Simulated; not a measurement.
# ThH2, revPBE: a self-consistent calculation at fixed positions

Program: an electronic-structure code (development build), plane waves with its own PAW datasets. The cell is a known structure type with other elements put in, then strained and with its atoms displaced. It was generated, and needn't be a real material.

## Input

Lengths are in Å, energies in eV and positions fractional. Keys for the starting density, mixing and convergence are left out.

```yaml
crystal:
  lattice:
    - [0.023707, 2.755678, 2.752067]
    - [2.747104, 0.045805, 2.729969]
    - [2.804144, 2.79062, -0.011234]
  atoms:
    - { symbol: Th, position: [0.029835, 0.003999, 0.991183] }
    - { symbol: H, position: [0.25463, 0.255306, 0.264742] }
    - { symbol: H, position: [0.72888, 0.724923, 0.777458] }
kpoints:
  mp_grid: { grid: [6, 6, 6], shift: [0.0, 0.0, 0.0] }
magnetization:
  spin_polarized: false
scf:
  occupations: { method: tetrahedron }
  lower_state_search: "off"
hamiltonian:
  pseudopotentials: { kind: paw }
  xc: revpbe
basis:
  ecutwfc: 420
```

## Result

- Free energy: -13279.7231 eV per cell, -4426.5744 eV per atom (its zero depends on the PAW datasets)
- Valence electrons: 14
- k-points at the start of the run: 112
- Spin: not polarised

Electrons near each atom are the smooth valence density's integral over a sphere (radii in Å: Th 1.40, H 0.66). The spheres may overlap, only waves up to 11 Å⁻¹ are summed, and the values aren't ionic charges.

| Atom | Electrons |
|---|---|
| Th 1 | 8.53 |
| H 2 | 0.70 |
| H 3 | 0.71 |

Long-wave Fourier components of the smooth valence density, as its integral over the cell times exp(-iG·r), in electrons:

| h k l | d, Å | Re | Im |
|---|---|---|---|
| 0 0 1 | 3.219 | 4.33 | 0.24 |
| 1 1 1 | 3.201 | 4.39 | -0.67 |
| 1 0 0 | 3.165 | 3.91 | -0.78 |
| 0 1 0 | 3.131 | 3.86 | -0.11 |
| 0 1 1 | 2.763 | 1.88 | 0.20 |
| 1 0 1 | 2.749 | 1.81 | -0.32 |
| 1 1 0 | 2.747 | 1.79 | -0.84 |
| 1 1 2 | 1.978 | 1.93 | -0.25 |
| 1 0 -1 | 1.960 | 1.85 | -0.05 |
| 2 1 1 | 1.947 | 1.79 | -0.27 |
| 0 1 -1 | 1.939 | 1.81 | 0.11 |
| 1 2 1 | 1.936 | 1.79 | -0.12 |
| 1 -1 0 | 1.921 | 1.79 | -0.15 |
| 0 1 2 | 1.683 | 0.22 | 0.00 |

This state isn't known to be the ground state.
